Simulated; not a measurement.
# CrGa15N16, PBE +U: a self-consistent calculation at fixed positions

Program: an electronic-structure code (development build), plane waves with its own PAW datasets. The cell is a crystal's, with a point defect. It was generated, and needn't be a real material.

## Input

Lengths are in Å, energies in eV and positions fractional. Keys for the starting density, mixing and convergence are left out.

```yaml
crystal:
  lattice:
    - [6.34667668, 0.0, 0.0]
    - [-3.17333834, 5.49638324, 0.0]
    - [0.0, 0.0, 10.24988284]
  atoms:
    - { symbol: Cr, position: [0.166666667, 0.833333333, 0.0], spin: 3.0 }
    - { symbol: Ga, position: [0.166666667, 0.833333333, 0.5] }
    - { symbol: Ga, position: [0.166666667, 0.333333333, 0.0] }
    - { symbol: Ga, position: [0.166666667, 0.333333333, 0.5] }
    - { symbol: Ga, position: [0.666666667, 0.833333333, 0.0] }
    - { symbol: Ga, position: [0.666666667, 0.833333333, 0.5] }
    - { symbol: Ga, position: [0.666666667, 0.333333333, 0.0] }
    - { symbol: Ga, position: [0.666666667, 0.333333333, 0.5] }
    - { symbol: Ga, position: [0.333333333, 0.666666667, 0.25] }
    - { symbol: Ga, position: [0.333333333, 0.666666667, 0.75] }
    - { symbol: Ga, position: [0.333333333, 0.166666667, 0.25] }
    - { symbol: Ga, position: [0.333333333, 0.166666667, 0.75] }
    - { symbol: Ga, position: [0.833333333, 0.666666667, 0.25] }
    - { symbol: Ga, position: [0.833333333, 0.666666667, 0.75] }
    - { symbol: Ga, position: [0.833333333, 0.166666667, 0.25] }
    - { symbol: Ga, position: [0.833333333, 0.166666667, 0.75] }
    - { symbol: "N", position: [0.166666667, 0.833333333, 0.200485763] }
    - { symbol: "N", position: [0.166666667, 0.833333333, 0.6895] }
    - { symbol: "N", position: [0.166666667, 0.333333333, 0.1895] }
    - { symbol: "N", position: [0.166666667, 0.333333333, 0.6895] }
    - { symbol: "N", position: [0.666666667, 0.833333333, 0.1895] }
    - { symbol: "N", position: [0.666666667, 0.833333333, 0.6895] }
    - { symbol: "N", position: [0.666666667, 0.333333333, 0.1895] }
    - { symbol: "N", position: [0.666666667, 0.333333333, 0.6895] }
    - { symbol: "N", position: [0.333333333, 0.666666667, 0.4395] }
    - { symbol: "N", position: [0.34303598, 0.65696402, 0.935977939] }
    - { symbol: "N", position: [0.333333333, 0.166666667, 0.4395] }
    - { symbol: "N", position: [0.34303598, 0.186071959, 0.935977939] }
    - { symbol: "N", position: [0.833333333, 0.666666667, 0.4395] }
    - { symbol: "N", position: [0.813928041, 0.65696402, 0.935977939] }
    - { symbol: "N", position: [0.833333333, 0.166666667, 0.4395] }
    - { symbol: "N", position: [0.833333333, 0.166666667, 0.9395] }
kpoints:
  mp_grid: { grid: [4, 4, 2], shift: [0.0, 0.0, 0.5] }
magnetization:
  spin_polarized: true
scf:
  occupations: { method: fermi_dirac, width: 0.0282 }
hamiltonian:
  pseudopotentials: { kind: paw }
  xc: pbe
  hubbard:
    projectors: all-electron-ortho-atomic
    sites: [{ species: Cr, l: d, u_eff: 5.79 }]
basis:
  ecutwfc: 420
```

## Result

- Free energy: -66275.5080 eV per cell, -2071.1096 eV per atom (its zero depends on the PAW datasets)
- Energy extrapolated to zero smearing: -66275.5045 eV per cell
- Valence electrons: 289
- k-points at the start of the run: 5
- Spin: collinear

Electrons near each atom are the smooth valence density's integral over a sphere (radii in Å: Cr 1.40, Ga 1.40, N 1.02). The spheres may overlap, only waves up to 11 Å⁻¹ are summed, and the values aren't ionic charges. The spin moments are the program's own, from other spheres that don't overlap.

| Atom | Electrons | Spin moment, μB |
|---|---|---|
| Cr 1 | 13.61 | 2.86 |
| Ga 2 | 13.06 | 0.00 |
| Ga 3 | 13.16 | 0.00 |
| Ga 4 | 13.06 | 0.00 |
| Ga 5 | 13.16 | 0.00 |
| Ga 6 | 13.06 | 0.00 |
| Ga 7 | 13.16 | 0.00 |
| Ga 8 | 13.06 | 0.00 |
| Ga 9 | 13.10 | 0.00 |
| Ga 10 | 13.10 | 0.00 |
| Ga 11 | 13.10 | 0.00 |
| Ga 12 | 13.10 | 0.00 |
| Ga 13 | 13.10 | 0.00 |
| Ga 14 | 13.10 | 0.00 |
| Ga 15 | 13.06 | 0.00 |
| Ga 16 | 13.06 | 0.00 |
| N 17 | 5.07 | -0.07 |
| N 18 | 5.04 | -0.01 |
| N 19 | 5.04 | 0.00 |
| N 20 | 5.04 | -0.01 |
| N 21 | 5.04 | 0.00 |
| N 22 | 5.04 | -0.01 |
| N 23 | 5.04 | 0.00 |
| N 24 | 5.04 | -0.01 |
| N 25 | 5.04 | 0.00 |
| N 26 | 5.06 | -0.15 |
| N 27 | 5.04 | 0.00 |
| N 28 | 5.06 | -0.15 |
| N 29 | 5.04 | 0.00 |
| N 30 | 5.06 | -0.15 |
| N 31 | 5.04 | 0.00 |
| N 32 | 5.04 | 0.00 |

Eigenvalues of the Hubbard occupation matrices (spin up; spin down):

- Cr 1 3d: 0.31 0.84 0.84 0.99 0.99; 0.04 0.04 0.12 0.12 0.14

Long-wave Fourier components of the smooth valence density, as its integral over the cell times exp(-iG·r), in electrons:

| h k l | d, Å | Re | Im |
|---|---|---|---|
| 0 0 1 | 10.250 | 0.47 | 0.17 |
| 0 1 0 | 5.496 | -0.62 | 0.09 |
| 1 0 0 | 5.496 | -0.62 | -0.09 |
| 1 -1 0 | 5.496 | 0.62 | -0.09 |
| 0 0 2 | 5.125 | -0.09 | 0.89 |
| 0 1 1 | 4.844 | -0.41 | -0.67 |
| 0 1 -1 | 4.844 | -0.91 | 0.32 |
| 1 0 1 | 4.844 | -0.91 | -0.32 |
| 1 0 -1 | 4.844 | -0.41 | 0.67 |
| 1 -1 1 | 4.844 | 0.41 | 0.67 |
| 1 -1 -1 | 4.844 | 0.91 | -0.32 |
| 0 1 2 | 3.748 | -0.57 | -0.79 |
| 0 1 -2 | 3.748 | -0.33 | 0.20 |
| 1 0 2 | 3.748 | -0.33 | -0.20 |

This state isn't known to be the ground state.
